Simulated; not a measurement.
# ReTl2Cl6, HSE06: a self-consistent calculation at fixed positions

Program: an electronic-structure code (development build), plane waves with its own PAW datasets. The cell is a known structure type with other elements put in, at an estimated volume. It was generated, and needn't be a real material.

## Input

Lengths are in Å, energies in eV and positions fractional. Keys for the starting density, mixing and convergence are left out.

```yaml
crystal:
  lattice:
    - [6.859547, 0.0, 0.0]
    - [-3.429774, 5.940548, 0.0]
    - [-3.429774, 1.980183, 5.819862]
  atoms:
    - { symbol: Re, position: [0.5, 0.5, 0.5001] }
    - { symbol: Tl, position: [0.7657, 0.2343, 0.297] }
    - { symbol: Tl, position: [0.2343, 0.7657, 0.703] }
    - { symbol: Cl, position: [0.37217, 0.26833, 0.25641] }
    - { symbol: Cl, position: [0.73167, 0.84743, 0.25641] }
    - { symbol: Cl, position: [0.15257, 0.62783, 0.25641] }
    - { symbol: Cl, position: [0.62783, 0.73167, 0.74359] }
    - { symbol: Cl, position: [0.26833, 0.15257, 0.74359] }
    - { symbol: Cl, position: [0.84743, 0.37217, 0.74359] }
kpoints:
  mp_grid: { grid: [2, 2, 2], shift: [0, 0, 0] }
magnetization:
  spin_polarized: false
scf:
  occupations: { method: fermi_dirac, width: 0.0453 }
hamiltonian:
  pseudopotentials: { kind: paw }
  xc: hse06
basis:
  ecutwfc: 420
```

## Result

The hybrid ran on the mesh above. Its free energy and density were then corrected to a 3×3×3 mesh, by adding the change that a PBE run showed between the two meshes.

- Free energy: -40249.9830 eV per cell, -4472.2203 eV per atom (its zero depends on the PAW datasets)
- Valence electrons: 83
- k-points at the start of the run: 8
- Spin: not polarised

Electrons near each atom are the smooth valence density's integral over a sphere (radii in Å: Re 1.40, Tl 1.40, Cl 1.28). The spheres may overlap, only waves up to 11 Å⁻¹ are summed, and the values aren't ionic charges.

| Atom | Electrons |
|---|---|
| Re 1 | 13.35 |
| Tl 2 | 11.20 |
| Tl 3 | 11.20 |
| Cl 4 | 6.23 |
| Cl 5 | 6.23 |
| Cl 6 | 6.23 |
| Cl 7 | 6.23 |
| Cl 8 | 6.23 |
| Cl 9 | 6.23 |

Long-wave Fourier components of the smooth valence density, as its integral over the cell times exp(-iG·r), in electrons:

| h k l | d, Å | Re | Im |
|---|---|---|---|
| 0 0 1 | 5.820 | -20.0 | 0.01 |
| 0 1 0 | 5.624 | -12.9 | 0.00 |
| 1 -1 -1 | 5.624 | -12.9 | -0.01 |
| 1 0 0 | 5.624 | -12.9 | 0.00 |
| 0 1 1 | 4.911 | -1.82 | -0.01 |
| 1 -1 0 | 4.911 | -1.82 | 0.00 |
| 1 0 -1 | 4.911 | -1.82 | 0.01 |
| 0 1 -1 | 3.518 | 19.7 | 0.01 |
| 1 -1 -2 | 3.518 | 19.7 | 0.01 |
| 1 0 1 | 3.518 | 19.7 | -0.01 |
| 1 -2 -1 | 3.430 | 13.9 | 0.01 |
| 1 1 0 | 3.430 | 13.9 | 0.00 |
| 2 -1 -1 | 3.430 | 13.9 | 0.01 |
| 0 1 2 | 3.010 | -0.20 | 0.01 |

This state isn't known to be the ground state.
